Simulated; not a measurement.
# SnHf, LDA: a self-consistent calculation at fixed positions

Program: an electronic-structure code (development build), plane waves with its own PAW datasets. The cell is a crystal's, with a point defect. It was generated, and needn't be a real material.

## Input

Lengths are in Å, energies in eV and positions fractional. Keys for the starting density, mixing and convergence are left out.

```yaml
crystal:
  lattice:
    - [-0.173963, 3.241435, 3.331196]
    - [3.248732, -0.094542, 3.251775]
    - [3.134735, 3.048017, 0.019455]
  atoms:
    - { symbol: Sn, position: [0.517003, 0.488674, 0.473799] }
    - { symbol: Hf, position: [0.98432, 0.005021, 0.992899] }
kpoints:
  mp_grid: { grid: [5, 5, 5], shift: [0.0, 0.0, 0.0] }
magnetization:
  spin_polarized: false
scf:
  occupations: { method: fermi_dirac }
  lower_state_search: "off"
hamiltonian:
  pseudopotentials: { kind: paw }
  xc: lda
basis:
  ecutwfc: 420
```

## Result

- Free energy: -21354.9646 eV per cell, -10677.4823 eV per atom (its zero depends on the PAW datasets)
- Energy extrapolated to zero smearing: -21354.9424 eV per cell
- Valence electrons: 40
- k-points at the start of the run: 63
- Spin: not polarised

Electrons near each atom are the smooth valence density's integral over a sphere (radii in Å: Sn 1.40, Hf 1.40). The spheres may overlap, only waves up to 11 Å⁻¹ are summed, and the values aren't ionic charges.

| Atom | Electrons |
|---|---|
| Sn 1 | 12.25 |
| Hf 2 | 23.57 |

Long-wave Fourier components of the smooth valence density, as its integral over the cell times exp(-iG·r), in electrons:

| h k l | d, Å | Re | Im |
|---|---|---|---|
| 1 0 0 | 3.925 | 9.94 | 3.05 |
| 0 1 0 | 3.800 | 9.91 | -1.33 |
| 1 1 1 | 3.653 | 9.73 | 0.92 |
| 0 0 1 | 3.622 | 9.85 | -0.71 |
| 1 1 0 | 3.280 | 26.9 | 0.91 |
| 0 1 1 | 3.269 | 26.6 | 2.27 |
| 1 0 1 | 3.182 | 26.2 | 3.04 |
| 1 -1 0 | 2.388 | 20.8 | 0.75 |
| 1 0 -1 | 2.334 | 20.3 | -0.92 |
| 2 1 1 | 2.318 | 20.1 | 3.10 |
| 1 2 1 | 2.297 | 20.1 | 2.35 |
| 0 1 -1 | 2.251 | 19.8 | -1.61 |
| 1 1 2 | 2.185 | 18.8 | 3.77 |
| 1 -1 -1 | 2.032 | 7.44 | 2.83 |

This state isn't known to be the ground state.
